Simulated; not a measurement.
# Ba2Br8La2, a composed functional: a self-consistent calculation at fixed positions

Program: an electronic-structure code (development build), plane waves with its own PAW datasets. The cell is a known structure type with other elements put in, at an estimated volume, with no exact symmetry. It was generated, and needn't be a real material.

## Input

Lengths are in Å, energies in eV and positions fractional. Keys for the starting density, mixing and convergence are left out.

```yaml
crystal:
  lattice:
    - [-1.72401555, 0.10342588, 8.27538677]
    - [6.93648214, 0.03642126, 0.05119177]
    - [2.64317472, 7.05261304, 4.26008691]
  atoms:
    - { symbol: Ba, position: [0.375601, 0.607449, 0.25635] }
    - { symbol: Ba, position: [0.616622, 0.347711, 0.737019] }
    - { symbol: Br, position: [0.322399, 0.634835, 0.877274] }
    - { symbol: Br, position: [0.761141, 0.996382, 0.884334] }
    - { symbol: Br, position: [0.64059, 0.331862, 0.14274] }
    - { symbol: Br, position: [0.229657, 0.987286, 0.128155] }
    - { symbol: Br, position: [0.956716, 0.385298, 0.357766] }
    - { symbol: Br, position: [0.68359, 0.750324, 0.345439] }
    - { symbol: Br, position: [0.037891, 0.637748, 0.65639] }
    - { symbol: Br, position: [0.312007, 0.226343, 0.631799] }
    - { symbol: La, position: [0.980122, 0.74459, 0.007744] }
    - { symbol: La, position: [0.010214, 0.252147, 0.000997] }
kpoints:
  mp_grid: { grid: [3, 3, 3], shift: [0.5, 0.5, 0.5] }
magnetization:
  spin_polarized: false
scf:
  occupations: { method: gaussian, width: 0.2776 }
  lower_state_search: "off"
hamiltonian:
  pseudopotentials: { kind: paw }
  xc: { exchange: { rpw86: 0.37, pbe: 0.63 }, correlation: lyp }
basis:
  ecutwfc: 420
```

## Result

- Free energy: -46852.2836 eV per cell, -3904.3570 eV per atom (its zero depends on the PAW datasets)
- Energy extrapolated to zero smearing: -46852.2004 eV per cell
- Valence electrons: 98
- k-points at the start of the run: 14
- Spin: not polarised

Electrons near each atom are the smooth valence density's integral over a sphere (radii in Å: Ba 1.40, Br 1.40, La 1.40). The spheres may overlap, only waves up to 11 Å⁻¹ are summed, and the values aren't ionic charges.

| Atom | Electrons |
|---|---|
| Ba 1 | 7.35 |
| Ba 2 | 7.34 |
| Br 3 | 6.18 |
| Br 4 | 6.17 |
| Br 5 | 6.14 |
| Br 6 | 6.15 |
| Br 7 | 6.15 |
| Br 8 | 6.17 |
| Br 9 | 6.11 |
| Br 10 | 6.14 |
| La 11 | 8.29 |
| La 12 | 8.28 |

Long-wave Fourier components of the smooth valence density, as its integral over the cell times exp(-iG·r), in electrons:

| h k l | d, Å | Re | Im |
|---|---|---|---|
| 1 0 1 | 7.212 | 10.5 | 1.01 |
| 1 0 0 | 7.041 | 7.90 | -0.34 |
| 0 0 1 | 6.981 | 18.7 | -1.56 |
| 0 1 1 | 6.152 | 14.6 | 2.86 |
| 0 1 0 | 6.076 | -12.5 | -0.84 |
| 1 -1 0 | 5.852 | -1.98 | -1.53 |
| 1 1 1 | 4.812 | -3.22 | 1.40 |
| 1 -1 1 | 4.497 | 4.00 | 0.08 |
| 1 -1 -1 | 4.472 | -6.65 | 3.31 |
| 2 0 1 | 4.143 | 4.47 | -0.58 |
| 1 0 2 | 4.106 | 8.21 | -0.16 |
| 1 1 2 | 4.013 | -7.77 | -2.42 |
| 1 0 -1 | 4.011 | 6.80 | -0.56 |
| 1 1 0 | 3.913 | 5.58 | 3.08 |

This state isn't known to be the ground state.
